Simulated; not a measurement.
# Na6O5Pb, PBE with spin-orbit coupling: a self-consistent calculation at fixed positions

Program: an electronic-structure code (development build), plane waves with its own PAW datasets. The cell is strained, with displaced atoms. It was generated, and needn't be a real material. It carries a charge of -2 e.

## Input

Lengths are in Å, energies in eV and positions fractional. Keys for the starting density, mixing and convergence are left out.

```yaml
crystal:
  lattice:
    - [-0.227642, -0.055596, 5.548519]
    - [3.410395, -3.739389, 2.654696]
    - [3.886706, 3.988057, -2.971096]
  atoms:
    - { symbol: Na, position: [0.237204, 0.05057, 0.559098] }
    - { symbol: Na, position: [0.314267, 0.427244, 0.002691] }
    - { symbol: Na, position: [0.721438, 0.977823, 0.40881] }
    - { symbol: Na, position: [0.712353, 0.606528, 0.021323] }
    - { symbol: O, position: [0.981762, 0.274464, 0.292062] }
    - { symbol: O, position: [0.294116, 0.696709, 0.230219] }
    - { symbol: O, position: [0.006908, 0.684218, 0.700143] }
    - { symbol: O, position: [0.738079, 0.252284, 0.728457] }
    - { symbol: O, position: [0.534916, 0.95402, 0.051681] }
    - { symbol: Na, position: [0.711338, 0.554969, 0.480123] }
    - { symbol: Na, position: [0.21563, 0.532998, 0.483951] }
    - { symbol: Pb, position: [0.101433, 0.967246, 0.030327] }
kpoints:
  mp_grid: { grid: [4, 4, 4], shift: [0.0, 0.5, 0.0] }
magnetization:
  noncollinear: true
  spin_orbit: true
scf:
  occupations: { method: fermi_dirac, width: 0.0203 }
hamiltonian:
  pseudopotentials: { kind: paw_fr }
  xc: pbe
total_charge: -2
basis:
  ecutwfc: 420
```

## Result

- Free energy: -23680.1645 eV per cell, -1973.3470 eV per atom (its zero depends on the PAW datasets)
- Energy extrapolated to zero smearing: -23680.1644 eV per cell
- Valence electrons: 100
- k-points at the start of the run: 32
- Spin: spinor wavefunctions, with every site's spin moment under 0.01 μB

Electrons near each atom are the smooth valence density's integral over a sphere (radii in Å: Na 1.40, O 0.95, Pb 1.40). The spheres may overlap, only waves up to 11 Å⁻¹ are summed, and the values aren't ionic charges.

| Atom | Electrons |
|---|---|
| Na 1 | 8.81 |
| Na 2 | 9.15 |
| Na 3 | 8.97 |
| Na 4 | 9.19 |
| O 5 | 5.76 |
| O 6 | 5.96 |
| O 7 | 5.78 |
| O 8 | 5.62 |
| O 9 | 5.74 |
| Na 10 | 9.40 |
| Na 11 | 8.93 |
| Pb 12 | 12.80 |

Long-wave Fourier components of the smooth valence density, as the integral over the cell of the density times exp(-iG·r), in electrons:

| h k l | d, Å | Re | Im |
|---|---|---|---|
| 0 0 1 | 5.452 | -0.94 | -8.36 |
| 0 1 0 | 5.107 | -2.05 | 7.27 |
| 1 0 -1 | 4.590 | -1.48 | -7.77 |
| 1 1 -1 | 4.519 | 11.0 | -2.81 |
| 1 0 0 | 4.452 | 6.18 | -3.85 |
| 1 1 0 | 4.235 | 3.67 | -3.66 |
| 0 1 -1 | 3.829 | 0.07 | 4.95 |
| 0 1 1 | 3.633 | 7.02 | 1.14 |
| 1 1 -2 | 3.022 | -3.14 | -3.05 |
| 1 0 -2 | 2.991 | 1.91 | -5.33 |
| 1 0 1 | 2.878 | -6.40 | -1.13 |
| 1 -1 0 | 2.865 | 2.86 | 0.64 |
| 1 -1 -1 | 2.856 | -6.85 | -1.77 |
| 1 2 -1 | 2.804 | 0.61 | -5.60 |

This state isn't known to be the ground state.
